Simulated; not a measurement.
# LiAlO2, r2SCAN: a self-consistent calculation at fixed positions

Program: an electronic-structure code (development build), plane waves with its own PAW datasets. The cell is strained, with displaced atoms. It was generated, and needn't be a real material.

## Input

Lengths are in Å, energies in eV and positions fractional. Keys for the starting density, mixing and convergence are left out.

```yaml
crystal:
  lattice:
    - [1.354871, 2.428723, 0.033972]
    - [-1.41154, 2.461441, 0.068008]
    - [-0.038705, -1.530418, 4.828531]
  atoms:
    - { symbol: Li, position: [0.9948, 0.013519, 0.998027] }
    - { symbol: Al, position: [0.516422, 0.502628, 0.50068] }
    - { symbol: O, position: [0.256323, 0.23963, 0.721065] }
    - { symbol: O, position: [0.775009, 0.769991, 0.293905] }
kpoints:
  mp_grid: { grid: [8, 7, 4], shift: [0.5, 0.5, 0.0] }
magnetization:
  spin_polarized: false
scf:
  occupations: { method: fermi_dirac }
  lower_state_search: "off"
hamiltonian:
  pseudopotentials: { kind: paw }
  xc: r2scan
basis:
  ecutwfc: 500
```

## Result

- Free energy: -1889.3034 eV per cell, -472.3258 eV per atom (its zero depends on the PAW datasets)
- Energy extrapolated to zero smearing: -1889.3034 eV per cell
- Valence electrons: 18
- k-points at the start of the run: 112
- Spin: not polarised

Electrons near each atom are the smooth valence density's integral over a sphere (radii in Å: Li 1.40, Al 1.40, O 0.95). The spheres may overlap, only waves up to 11 Å⁻¹ are summed, and the values aren't ionic charges.

| Atom | Electrons |
|---|---|
| Li 1 | 3.35 |
| Al 2 | 3.89 |
| O 3 | 5.88 |
| O 4 | 5.90 |

Long-wave Fourier components of the smooth valence density, as the integral over the cell of the density times exp(-iG·r), in electrons:

| h k l | d, Å | Re | Im |
|---|---|---|---|
| 0 0 1 | 4.858 | -1.62 | 0.17 |
| 0 0 2 | 2.429 | -5.13 | 0.70 |
| 0 1 0 | 2.413 | 2.30 | -0.16 |
| 1 1 -1 | 2.393 | 2.15 | -0.15 |
| 1 0 0 | 2.352 | 2.03 | 0.02 |
| 1 1 0 | 2.345 | -5.67 | 0.86 |
| 0 1 -1 | 2.278 | -5.57 | -0.28 |
| 1 0 -1 | 2.266 | -5.47 | 0.39 |
| 0 1 1 | 2.061 | 7.57 | -0.58 |
| 1 0 1 | 1.994 | 7.24 | -0.78 |
| 1 1 -2 | 1.992 | 7.25 | -0.31 |
| 1 1 1 | 1.911 | 3.71 | -0.45 |
| 1 0 -2 | 1.845 | 3.70 | -0.01 |
| 0 1 -2 | 1.830 | 3.48 | -0.04 |

This state isn't known to be the ground state.
